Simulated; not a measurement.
# Sr4Zn4As6, r2SCAN: a self-consistent calculation at fixed positions

Program: an electronic-structure code (development build), plane waves with its own PAW datasets. The cell is strained, with displaced atoms. It was generated, and needn't be a real material.

## Input

Lengths are in Å, energies in eV and positions fractional. Keys for the starting density, mixing and convergence are left out.

```yaml
crystal:
  lattice:
    - [-0.015079, 4.223062, -0.010588]
    - [8.021497, -2.14012, 0.018231]
    - [-1.044549, 2.139045, -9.441301]
  atoms:
    - { symbol: Sr, position: [0.244032, 0.865445, 0.338316] }
    - { symbol: Sr, position: [0.679814, 0.11471, 0.667955] }
    - { symbol: Sr, position: [0.362523, 0.734633, 0.959114] }
    - { symbol: Sr, position: [0.589731, 0.254182, 0.046611] }
    - { symbol: Zn, position: [0.035478, 0.742217, 0.663531] }
    - { symbol: Zn, position: [0.978972, 0.242297, 0.319065] }
    - { symbol: Zn, position: [0.402992, 0.469467, 0.658974] }
    - { symbol: Zn, position: [0.601343, 0.528969, 0.356395] }
    - { symbol: As, position: [0.059234, 0.040246, 0.896769] }
    - { symbol: As, position: [0.942832, 0.967563, 0.122426] }
    - { symbol: As, position: [0.147376, 0.495967, 0.209274] }
    - { symbol: As, position: [0.817316, 0.498913, 0.794898] }
    - { symbol: As, position: [0.396699, 0.239123, 0.448844] }
    - { symbol: As, position: [0.632903, 0.748601, 0.533209] }
kpoints:
  mp_grid: { grid: [5, 3, 2], shift: [0.5, 0.0, 0.5] }
magnetization:
  spin_polarized: false
scf:
  occupations: { method: methfessel_paxton, width: 0.0905 }
  lower_state_search: "off"
hamiltonian:
  pseudopotentials: { kind: paw }
  xc: r2scan
basis:
  ecutwfc: 500
```

## Result

- Free energy: -56722.8468 eV per cell, -4051.6319 eV per atom (its zero depends on the PAW datasets)
- Energy extrapolated to zero smearing: -56722.8468 eV per cell
- Valence electrons: 178
- k-points at the start of the run: 15
- Spin: not polarised

Electrons near each atom are the smooth valence density's integral over a sphere (radii in Å: Sr 1.40, Zn 1.40, As 1.40). The spheres may overlap, only waves up to 11 Å⁻¹ are summed, and the values aren't ionic charges.

| Atom | Electrons |
|---|---|
| Sr 1 | 8.12 |
| Sr 2 | 8.07 |
| Sr 3 | 8.06 |
| Sr 4 | 8.09 |
| Zn 5 | 11.38 |
| Zn 6 | 11.45 |
| Zn 7 | 11.35 |
| Zn 8 | 11.47 |
| As 9 | 14.33 |
| As 10 | 14.34 |
| As 11 | 14.31 |
| As 12 | 14.32 |
| As 13 | 14.34 |
| As 14 | 14.44 |

Long-wave Fourier components of the smooth valence density, as its integral over the cell times exp(-iG·r), in electrons:

| h k l | d, Å | Re | Im |
|---|---|---|---|
| 0 0 1 | 9.434 | -14.1 | -3.09 |
| 0 1 0 | 7.965 | -10.9 | -0.51 |
| 0 1 -1 | 6.448 | 31.7 | -0.48 |
| 0 1 1 | 5.778 | 3.91 | -5.29 |
| 0 0 2 | 4.717 | -8.99 | 1.83 |
| 0 1 -2 | 4.271 | 10.6 | 4.26 |
| 1 -1 1 | 4.024 | 8.15 | 1.36 |
| 1 0 0 | 4.003 | 8.48 | 0.18 |
| 0 2 0 | 3.982 | 8.13 | -4.63 |
| 1 -1 0 | 3.969 | 23.5 | -5.41 |
| 1 0 1 | 3.964 | 15.2 | -7.60 |
| 0 1 2 | 3.875 | 40.9 | 2.38 |
| 0 2 -1 | 3.824 | 20.4 | -1.57 |
| 0 2 1 | 3.531 | 41.2 | 2.91 |

This state isn't known to be the ground state.
